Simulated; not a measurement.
# Ga2Cu, PBE: a self-consistent calculation at fixed positions

Program: an electronic-structure code (development build), plane waves with its own PAW datasets. The cell matches entry 1524302 of the Crystallography Open Database, at 1.034 times its volume per atom.

## Input

Lengths are in Å, energies in eV and positions fractional. Keys for the starting density, mixing and convergence are left out.

```yaml
crystal:
  lattice:
    - [2.86207, 0.0, 0.0]
    - [0.0, 2.86207, 0.0]
    - [0.0, 0.0, 5.905169]
  atoms:
    - { symbol: Ga, position: [0.5, 0.5, 0.295] }
    - { symbol: Ga, position: [0.5, 0.5, 0.705] }
    - { symbol: Cu, position: [0.0, 0.0, 0.0] }
kpoints:
  mp_grid: { grid: [6, 6, 3], shift: [0.0, 0.0, 0.0] }
magnetization:
  spin_polarized: false
scf:
  occupations: { method: fermi_dirac }
  lower_state_search: "off"
hamiltonian:
  pseudopotentials: { kind: paw }
  xc: pbe
basis:
  ecutwfc: 420
```

## Result

- Free energy: -14191.3999 eV per cell, -4730.4666 eV per atom (its zero depends on the PAW datasets)
- Energy extrapolated to zero smearing: -14191.3838 eV per cell
- Valence electrons: 45
- k-points at the start of the run: 20
- Spin: not polarised

Electrons near each atom are the smooth valence density's integral over a sphere (radii in Å: Ga 1.40, Cu 1.40). The spheres may overlap, only waves up to 11 Å⁻¹ are summed, and the values aren't ionic charges.

| Atom | Electrons |
|---|---|
| Ga 1 | 12.03 |
| Ga 2 | 12.03 |
| Cu 3 | 18.50 |

Long-wave Fourier components of the smooth valence density, as its integral over the cell times exp(-iG·r), in electrons:

| h k l | d, Å | Re | Im |
|---|---|---|---|
| 0 0 1 | 5.905 | 11.1 | 0.00 |
| 0 0 2 | 2.953 | -0.68 | 0.00 |
| 0 1 0 | 2.862 | -3.43 | 0.00 |
| 1 0 0 | 2.862 | -3.43 | 0.00 |
| 0 1 1 | 2.575 | 18.1 | 0.00 |
| 0 1 -1 | 2.575 | 18.1 | 0.00 |
| 1 0 1 | 2.575 | 18.1 | 0.00 |
| 1 0 -1 | 2.575 | 18.1 | 0.00 |
| 0 1 2 | 2.055 | 23.4 | 0.00 |
| 0 1 -2 | 2.055 | 23.4 | 0.00 |
| 1 0 2 | 2.055 | 23.4 | 0.00 |
| 1 0 -2 | 2.055 | 23.4 | 0.00 |
| 1 1 0 | 2.024 | 25.4 | 0.00 |
| 1 -1 0 | 2.024 | 25.4 | 0.00 |

This state isn't known to be the ground state.
